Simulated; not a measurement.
# S4Ga2Zn2, a composed functional: a self-consistent calculation at fixed positions

Program: an electronic-structure code (development build), plane waves with its own PAW datasets. The cell is a known structure type with other elements put in, then strained and with its atoms displaced. It was generated, and needn't be a real material.

## Input

Lengths are in Å, energies in eV and positions fractional. Keys for the starting density, mixing and convergence are left out.

```yaml
crystal:
  lattice:
    - [4.030651, 4.010916, -0.162815]
    - [4.170929, -4.151491, -0.188813]
    - [4.161375, -0.083479, -4.930657]
  atoms:
    - { symbol: S, position: [0.020654, 0.705201, 0.752263] }
    - { symbol: S, position: [0.673508, 0.035233, 0.244711] }
    - { symbol: Ga, position: [0.641767, 0.348912, 0.982449] }
    - { symbol: Ga, position: [0.327992, 0.568793, 0.496231] }
    - { symbol: S, position: [0.611809, 0.287955, 0.648907] }
    - { symbol: S, position: [0.248919, 0.476845, 0.239243] }
    - { symbol: Zn, position: [0.092582, 0.915025, 0.998891] }
    - { symbol: Zn, position: [0.86325, 0.03129, 0.576823] }
kpoints:
  mp_grid: { grid: [4, 4, 4], shift: [0.5, 0.0, 0.5] }
magnetization:
  spin_polarized: false
scf:
  occupations: { method: gaussian, width: 0.0676 }
  lower_state_search: "off"
hamiltonian:
  pseudopotentials: { kind: paw }
  xc: { exchange: { b88: 0.19, pbe: 0.81 }, correlation: pbesol }
total_charge: 1
basis:
  ecutwfc: 420
```

## Result

- Free energy: -17863.9085 eV per cell, -2232.9886 eV per atom (its zero depends on the PAW datasets)
- Energy extrapolated to zero smearing: -17863.9048 eV per cell
- Valence electrons: 73
- k-points at the start of the run: 32
- Spin: not polarised

Electrons near each atom are the smooth valence density's integral over a sphere (radii in Å: S 1.32, Ga 1.40, Zn 1.40). The spheres may overlap, only waves up to 11 Å⁻¹ are summed, and the values aren't ionic charges.

| Atom | Electrons |
|---|---|
| S 1 | 5.51 |
| S 2 | 5.65 |
| Ga 3 | 12.66 |
| Ga 4 | 12.13 |
| S 5 | 5.36 |
| S 6 | 5.34 |
| Zn 7 | 10.88 |
| Zn 8 | 11.49 |

Long-wave Fourier components of the smooth valence density, as its integral over the cell times exp(-iG·r), in electrons:

| h k l | d, Å | Re | Im |
|---|---|---|---|
| 0 1 1 | 5.099 | 3.59 | -1.73 |
| 1 0 1 | 4.956 | -4.00 | 10.1 |
| 0 1 0 | 4.907 | 0.10 | -2.84 |
| 1 0 0 | 4.803 | 2.04 | 2.76 |
| 0 0 1 | 4.748 | -0.94 | 4.84 |
| 1 1 1 | 4.096 | 2.24 | -4.22 |
| 1 -1 0 | 4.079 | 1.52 | -0.10 |
| 1 1 2 | 3.190 | 36.1 | -5.62 |
| 1 -1 -1 | 3.101 | -9.54 | -31.5 |
| 1 -1 1 | 3.088 | 4.89 | -29.3 |
| 1 1 0 | 3.020 | 31.9 | 20.2 |
| 0 2 1 | 2.941 | -9.49 | 19.0 |
| 2 0 1 | 2.842 | 4.84 | -23.3 |
| 0 1 2 | 2.839 | -2.80 | -8.09 |

This state isn't known to be the ground state.
